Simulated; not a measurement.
# Li2CaF8Hf, a composed functional: a self-consistent calculation at fixed positions

Program: an electronic-structure code (development build), plane waves with its own PAW datasets. The cell is strained, with displaced atoms. It was generated, and needn't be a real material.

## Input

Lengths are in Å, energies in eV and positions fractional. Keys for the starting density, mixing and convergence are left out.

```yaml
crystal:
  lattice:
    - [0.015708, 4.914782, 0.010218]
    - [4.918835, 0.015708, 0.042814]
    - [2.423148, 2.454714, -5.19452]
  atoms:
    - { symbol: Li, position: [0.542419, 0.522844, 0.989201] }
    - { symbol: Ca, position: [0.038855, 0.006937, 0.997912] }
    - { symbol: F, position: [0.516717, 0.67391, 0.201392] }
    - { symbol: F, position: [0.310835, 0.757452, 0.791087] }
    - { symbol: F, position: [0.235334, 0.088792, 0.175936] }
    - { symbol: F, position: [0.869076, 0.464074, 0.777666] }
    - { symbol: F, position: [0.995266, 0.630823, 0.347505] }
    - { symbol: F, position: [0.346166, 0.374165, 0.644639] }
    - { symbol: F, position: [0.669777, 0.026636, 0.32455] }
    - { symbol: F, position: [0.974545, 0.044279, 0.624718] }
    - { symbol: Hf, position: [0.225392, 0.78145, 0.487046] }
    - { symbol: Li, position: [0.73108, 0.258849, 0.516147] }
kpoints:
  mp_grid: { grid: [4, 4, 4], shift: [0.5, 0.0, 0.5] }
magnetization:
  spin_polarized: false
scf:
  occupations: { method: fermi_dirac }
  lower_state_search: "off"
hamiltonian:
  pseudopotentials: { kind: paw }
  xc: { exchange: { slater: 0.52, rpw86: 0.48 }, correlation: lyp }
total_charge: -1
basis:
  ecutwfc: 420
```

## Result

- Free energy: -24179.6179 eV per cell, -2014.9682 eV per atom (its zero depends on the PAW datasets)
- Energy extrapolated to zero smearing: -24179.5462 eV per cell
- Valence electrons: 99
- k-points at the start of the run: 32
- Spin: not polarised

Electrons near each atom are the smooth valence density's integral over a sphere (radii in Å: Li 1.40, Ca 1.40, F 0.96, Hf 1.40). The spheres may overlap, only waves up to 11 Å⁻¹ are summed, and the values aren't ionic charges.

| Atom | Electrons |
|---|---|
| Li 1 | 4.34 |
| Ca 2 | 9.22 |
| F 3 | 6.79 |
| F 4 | 6.78 |
| F 5 | 6.89 |
| F 6 | 6.80 |
| F 7 | 6.84 |
| F 8 | 6.80 |
| F 9 | 6.77 |
| F 10 | 6.81 |
| Hf 11 | 25.08 |
| Li 12 | 4.01 |

Long-wave Fourier components of the smooth valence density, as its integral over the cell times exp(-iG·r), in electrons:

| h k l | d, Å | Re | Im |
|---|---|---|---|
| 0 0 1 | 5.220 | -21.8 | -2.02 |
| 0 1 0 | 4.479 | 9.24 | 23.0 |
| 1 0 0 | 4.454 | 10.1 | -25.0 |
| 1 0 1 | 4.440 | -1.25 | 20.1 |
| 0 1 1 | 4.420 | 6.91 | -24.3 |
| 1 1 1 | 3.487 | -11.0 | -5.60 |
| 1 -1 0 | 3.466 | -11.5 | -5.79 |
| 1 1 0 | 2.920 | 26.5 | -6.12 |
| 1 -1 1 | 2.900 | 21.4 | 2.25 |
| 1 1 2 | 2.880 | 19.1 | 0.48 |
| 1 -1 -1 | 2.875 | 22.5 | 2.61 |
| 0 1 -1 | 2.864 | -6.74 | -3.81 |
| 1 0 -1 | 2.846 | -6.24 | 5.79 |
| 1 0 2 | 2.835 | 1.60 | -9.94 |

This state isn't known to be the ground state.
